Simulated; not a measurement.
# Pt8P16, PBE: a self-consistent calculation at fixed positions

Program: an electronic-structure code (development build), plane waves with its own PAW datasets. The cell is disordered. It was generated, and needn't be a real material.

## Input

Lengths are in Å, energies in eV and positions fractional. Keys for the starting density, mixing and convergence are left out.

```yaml
crystal:
  lattice:
    - [6.728286, -1.037413, 1.722054]
    - [1.602016, 7.444745, 0.109618]
    - [0.294269, 0.361691, 7.643203]
  atoms:
    - { symbol: Pt, position: [0.164072, 0.822383, 0.434594] }
    - { symbol: Pt, position: [0.593637, 0.018009, 0.148272] }
    - { symbol: Pt, position: [0.47508, 0.413622, 0.427233] }
    - { symbol: Pt, position: [0.743374, 0.188578, 0.804129] }
    - { symbol: Pt, position: [0.028576, 0.172004, 0.349785] }
    - { symbol: Pt, position: [0.558832, 0.767686, 0.448603] }
    - { symbol: Pt, position: [0.128275, 0.303831, 0.687364] }
    - { symbol: Pt, position: [0.260231, 0.905524, 0.05889] }
    - { symbol: P, position: [0.868059, 0.433871, 0.971512] }
    - { symbol: P, position: [0.185041, 0.425018, 0.072039] }
    - { symbol: P, position: [0.379749, 0.695679, 0.790337] }
    - { symbol: P, position: [0.405827, 0.101636, 0.769051] }
    - { symbol: P, position: [0.476534, 0.654071, 0.164804] }
    - { symbol: P, position: [0.799764, 0.749727, 0.988394] }
    - { symbol: P, position: [0.896204, 0.888247, 0.256946] }
    - { symbol: P, position: [0.975374, 0.13186, 0.026363] }
    - { symbol: P, position: [0.040555, 0.954803, 0.761677] }
    - { symbol: P, position: [0.062385, 0.637267, 0.742289] }
    - { symbol: P, position: [0.798086, 0.928218, 0.586806] }
    - { symbol: P, position: [0.851921, 0.574865, 0.2509] }
    - { symbol: P, position: [0.366008, 0.087408, 0.468057] }
    - { symbol: P, position: [0.523641, 0.352446, 0.082978] }
    - { symbol: P, position: [0.767688, 0.460006, 0.569028] }
    - { symbol: P, position: [0.117819, 0.492362, 0.390733] }
kpoints:
  mp_grid: { grid: [3, 3, 3], shift: [0.0, 0.5, 0.5] }
magnetization:
  spin_polarized: false
scf:
  occupations: { method: fermi_dirac }
  lower_state_search: "off"
hamiltonian:
  pseudopotentials: { kind: paw }
  xc: pbe
basis:
  ecutwfc: 420
```

## Result

- Free energy: -112267.9470 eV per cell, -4677.8311 eV per atom (its zero depends on the PAW datasets)
- Energy extrapolated to zero smearing: -112267.7564 eV per cell
- Valence electrons: 224
- k-points at the start of the run: 14
- Spin: not polarised

Electrons near each atom are the smooth valence density's integral over a sphere (radii in Å: Pt 1.40, P 1.39). The spheres may overlap, only waves up to 11 Å⁻¹ are summed, and the values aren't ionic charges.

| Atom | Electrons |
|---|---|
| Pt 1 | 17.05 |
| Pt 2 | 16.97 |
| Pt 3 | 16.93 |
| Pt 4 | 17.04 |
| Pt 5 | 16.88 |
| Pt 6 | 17.03 |
| Pt 7 | 17.03 |
| Pt 8 | 16.96 |
| P 9 | 4.82 |
| P 10 | 4.40 |
| P 11 | 4.23 |
| P 12 | 4.37 |
| P 13 | 4.55 |
| P 14 | 4.70 |
| P 15 | 4.80 |
| P 16 | 4.66 |
| P 17 | 4.62 |
| P 18 | 4.66 |
| P 19 | 4.47 |
| P 20 | 4.74 |
| P 21 | 4.52 |
| P 22 | 4.57 |
| P 23 | 4.33 |
| P 24 | 4.67 |

Long-wave Fourier components of the smooth valence density, as its integral over the cell times exp(-iG·r), in electrons:

| h k l | d, Å | Re | Im |
|---|---|---|---|
| 0 1 0 | 7.591 | 25.6 | -8.91 |
| 0 0 1 | 7.352 | -22.0 | -19.3 |
| 1 0 0 | 6.746 | -0.37 | -12.1 |
| 1 0 1 | 5.820 | -5.93 | 27.8 |
| 0 1 1 | 5.430 | 40.4 | -16.1 |
| 1 1 0 | 5.155 | 14.2 | -17.0 |
| 0 1 -1 | 5.144 | -3.76 | 5.76 |
| 1 -1 0 | 4.937 | -7.19 | 16.5 |
| 1 1 1 | 4.809 | -12.0 | 4.20 |
| 1 -1 1 | 4.449 | -35.4 | -18.7 |
| 1 0 -1 | 4.410 | 4.94 | -3.50 |
| 1 -1 -1 | 3.820 | -23.6 | -0.40 |
| 1 1 -1 | 3.806 | 1.42 | 8.39 |
| 0 2 0 | 3.795 | -15.0 | 19.8 |

This state isn't known to be the ground state.
